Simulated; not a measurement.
# CuNiS2, r2SCAN: a self-consistent calculation at fixed positions

Program: an electronic-structure code (development build), plane waves with its own PAW datasets. The cell is a known structure type with other elements put in, at an estimated volume. It was generated, and needn't be a real material.

## Input

Lengths are in Å, energies in eV and positions fractional. Keys for the starting density, mixing and convergence are left out.

```yaml
crystal:
  lattice:
    - [3.383026, 0.0, 0.0]
    - [-1.69151351, 2.92978782, 0.0]
    - [0.0, 0.0, 6.6114004]
  atoms:
    - { symbol: Cu, position: [0.3333, 0.6667, 0.545] }
    - { symbol: Ni, position: [0.0, 0.0, 0.0] }
    - { symbol: S, position: [0.3333, 0.6667, 0.186] }
    - { symbol: S, position: [0.6667, 0.3333, 0.814] }
kpoints:
  mp_grid: { grid: [6, 6, 3], shift: [0.0, 0.0, 0.5] }
magnetization:
  spin_polarized: true
scf:
  occupations: { method: fermi_dirac }
hamiltonian:
  pseudopotentials: { kind: paw }
  xc: r2scan
basis:
  ecutwfc: 500
```

## Result

- Free energy: -14288.9514 eV per cell, -3572.2378 eV per atom (its zero depends on the PAW datasets)
- Energy extrapolated to zero smearing: -14288.9246 eV per cell
- Valence electrons: 49
- k-points at the start of the run: 34
- Spin: collinear
- Total spin moment of the cell: about -1.0 μB

Electrons near each atom are the smooth valence density's integral over a sphere (radii in Å: Cu 1.40, Ni 1.38, S 1.32). The spheres may overlap, only waves up to 11 Å⁻¹ are summed, and the values aren't ionic charges. The spin moments are the program's own, from other spheres that don't overlap.

| Atom | Electrons | Spin moment, μB |
|---|---|---|
| Cu 1 | 18.16 | 0.02 |
| Ni 2 | 17.95 | -0.85 |
| S 3 | 5.40 | -0.05 |
| S 4 | 5.44 | -0.02 |

Long-wave Fourier components of the smooth valence density, as its integral over the cell times exp(-iG·r), in electrons:

| h k l | d, Å | Re | Im |
|---|---|---|---|
| 0 0 1 | 6.611 | 3.66 | 4.94 |
| 0 0 2 | 3.306 | 22.7 | -8.10 |
| 1 0 0 | 2.930 | 3.70 | -12.5 |
| 0 1 0 | 2.930 | 3.70 | 12.5 |
| 1 -1 0 | 2.930 | 3.69 | 12.5 |
| 1 0 1 | 2.679 | 18.6 | 9.55 |
| 1 0 -1 | 2.679 | 18.6 | 13.4 |
| 0 1 1 | 2.679 | 18.6 | -13.4 |
| 0 1 -1 | 2.679 | 18.6 | -9.55 |
| 1 -1 1 | 2.679 | 18.6 | -13.4 |
| 1 -1 -1 | 2.679 | 18.6 | -9.54 |
| 0 0 3 | 2.204 | 0.92 | 9.17 |
| 0 1 2 | 2.193 | 14.0 | 12.3 |
| 0 1 -2 | 2.193 | -0.31 | 5.71 |

This state isn't known to be the ground state.
